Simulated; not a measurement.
# B5W2, BLYP: a self-consistent calculation at fixed positions

Program: an electronic-structure code (development build), plane waves with its own PAW datasets. The cell matches entry 1511558 of the Crystallography Open Database, at 1.010 times its volume per atom.

## Input

Lengths are in Å, energies in eV and positions fractional. Keys for the starting density, mixing and convergence are left out.

```yaml
crystal:
  lattice:
    - [1.51042887, 0.87204568, 6.99951096]
    - [-1.51042887, 0.87204568, 6.99951096]
    - [0.0, -1.74409136, 6.99951096]
  atoms:
    - { symbol: B, position: [0.186, 0.186, 0.186] }
    - { symbol: B, position: [0.814, 0.814, 0.814] }
    - { symbol: B, position: [0.333, 0.333, 0.333] }
    - { symbol: B, position: [0.667, 0.667, 0.667] }
    - { symbol: B, position: [0.5, 0.5, 0.5] }
    - { symbol: W, position: [0.075, 0.075, 0.075] }
    - { symbol: W, position: [0.925, 0.925, 0.925] }
kpoints:
  mp_grid: { grid: [7, 7, 7], shift: [0.5, 0.5, 0.5] }
magnetization:
  spin_polarized: false
scf:
  occupations: { method: fermi_dirac }
  lower_state_search: "off"
hamiltonian:
  pseudopotentials: { kind: paw }
  xc: blyp
basis:
  ecutwfc: 420
```

## Result

- Free energy: -21595.6582 eV per cell, -3085.0940 eV per atom (its zero depends on the PAW datasets)
- Energy extrapolated to zero smearing: -21595.6301 eV per cell
- Valence electrons: 43
- k-points at the start of the run: 44
- Spin: not polarised

Electrons near each atom are the smooth valence density's integral over a sphere (radii in Å: B 1.15, W 1.40). The spheres may overlap, only waves up to 11 Å⁻¹ are summed, and the values aren't ionic charges.

| Atom | Electrons |
|---|---|
| B 1 | 3.76 |
| B 2 | 3.76 |
| B 3 | 3.71 |
| B 4 | 3.71 |
| B 5 | 3.72 |
| W 6 | 13.03 |
| W 7 | 13.03 |

Long-wave Fourier components of the smooth valence density, as its integral over the cell times exp(-iG·r), in electrons:

| h k l | d, Å | Re | Im |
|---|---|---|---|
| 1 1 1 | 7.000 | 1.62 | 0.00 |
| 2 2 2 | 3.500 | -8.71 | 0.00 |
| 0 0 1 | 2.596 | 9.59 | 0.00 |
| 0 1 0 | 2.596 | 9.59 | 0.00 |
| 1 0 0 | 2.596 | 9.59 | 0.00 |
| 1 1 0 | 2.538 | 5.41 | 0.00 |
| 0 1 1 | 2.538 | 5.41 | 0.00 |
| 1 0 1 | 2.538 | 5.41 | 0.00 |
| 1 2 1 | 2.341 | -3.33 | 0.00 |
| 1 1 2 | 2.341 | -3.33 | 0.00 |
| 2 1 1 | 2.341 | -3.33 | 0.00 |
| 3 3 3 | 2.333 | -4.62 | 0.00 |
| 2 2 1 | 2.220 | -6.96 | 0.00 |
| 1 2 2 | 2.220 | -6.96 | 0.00 |

This state isn't known to be the ground state.
